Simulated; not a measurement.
# Li2Er2O4, PBE: a self-consistent calculation at fixed positions

Program: an electronic-structure code (development build), plane waves with its own PAW datasets. The cell matches entry 4002498 of the Crystallography Open Database, at 1.007 times its volume per atom.

## Input

Lengths are in Å, energies in eV and positions fractional. Keys for the starting density, mixing and convergence are left out.

```yaml
crystal:
  lattice:
    - [0.0, 4.439553, 0.0]
    - [4.439553, 0.0, 0.0]
    - [2.219777, 2.219777, -5.122561]
  atoms:
    - { symbol: Li, position: [0.5, 0.5, 0.0] }
    - { symbol: Li, position: [0.25, 0.75, 0.5] }
    - { symbol: Er, position: [0.0, 0.0, 0.0] }
    - { symbol: Er, position: [0.75, 0.25, 0.5] }
    - { symbol: O, position: [0.2234, 0.2234, 0.5532] }
    - { symbol: O, position: [0.9734, 0.4734, 0.0532] }
    - { symbol: O, position: [0.5266, 0.0266, 0.9468] }
    - { symbol: O, position: [0.7766, 0.7766, 0.4468] }
kpoints:
  mp_grid: { grid: [5, 5, 4], shift: [0.0, 0.0, 0.0] }
magnetization:
  spin_polarized: false
scf:
  occupations: { method: fermi_dirac }
  lower_state_search: "off"
hamiltonian:
  pseudopotentials: { kind: paw }
  xc: pbe
basis:
  ecutwfc: 420
```

## Result

- Free energy: -26862.2357 eV per cell, -3357.7795 eV per atom (its zero depends on the PAW datasets)
- Energy extrapolated to zero smearing: -26861.7207 eV per cell
- Valence electrons: 74
- k-points at the start of the run: 33
- Spin: not polarised

Electrons near each atom are the smooth valence density's integral over a sphere (radii in Å: Li 1.40, Er 1.40, O 0.95). The spheres may overlap, only waves up to 11 Å⁻¹ are summed, and the values aren't ionic charges.

| Atom | Electrons |
|---|---|
| Li 1 | 2.78 |
| Li 2 | 2.78 |
| Er 3 | 20.24 |
| Er 4 | 20.24 |
| O 5 | 5.67 |
| O 6 | 5.67 |
| O 7 | 5.67 |
| O 8 | 5.67 |

Long-wave Fourier components of the smooth valence density, as its integral over the cell times exp(-iG·r), in electrons:

| h k l | d, Å | Re | Im |
|---|---|---|---|
| 0 1 0 | 4.074 | 16.7 | -16.7 |
| 0 1 1 | 4.074 | 16.7 | 16.7 |
| 1 0 0 | 4.074 | 16.7 | 16.7 |
| 1 0 1 | 4.074 | 16.7 | -16.7 |
| 0 1 2 | 2.707 | 7.68 | -7.68 |
| 0 1 -1 | 2.707 | 7.68 | 7.68 |
| 1 0 2 | 2.707 | 7.68 | 7.68 |
| 1 0 -1 | 2.707 | 7.68 | -7.68 |
| 1 1 0 | 2.677 | 14.5 | 0.00 |
| 1 1 2 | 2.677 | 14.5 | 0.00 |
| 1 -1 1 | 2.677 | 14.5 | 0.00 |
| 1 -1 -1 | 2.677 | 14.5 | 0.00 |
| 0 0 2 | 2.561 | 42.1 | 0.00 |
| 0 2 1 | 2.220 | 39.8 | 0.00 |

This state isn't known to be the ground state.
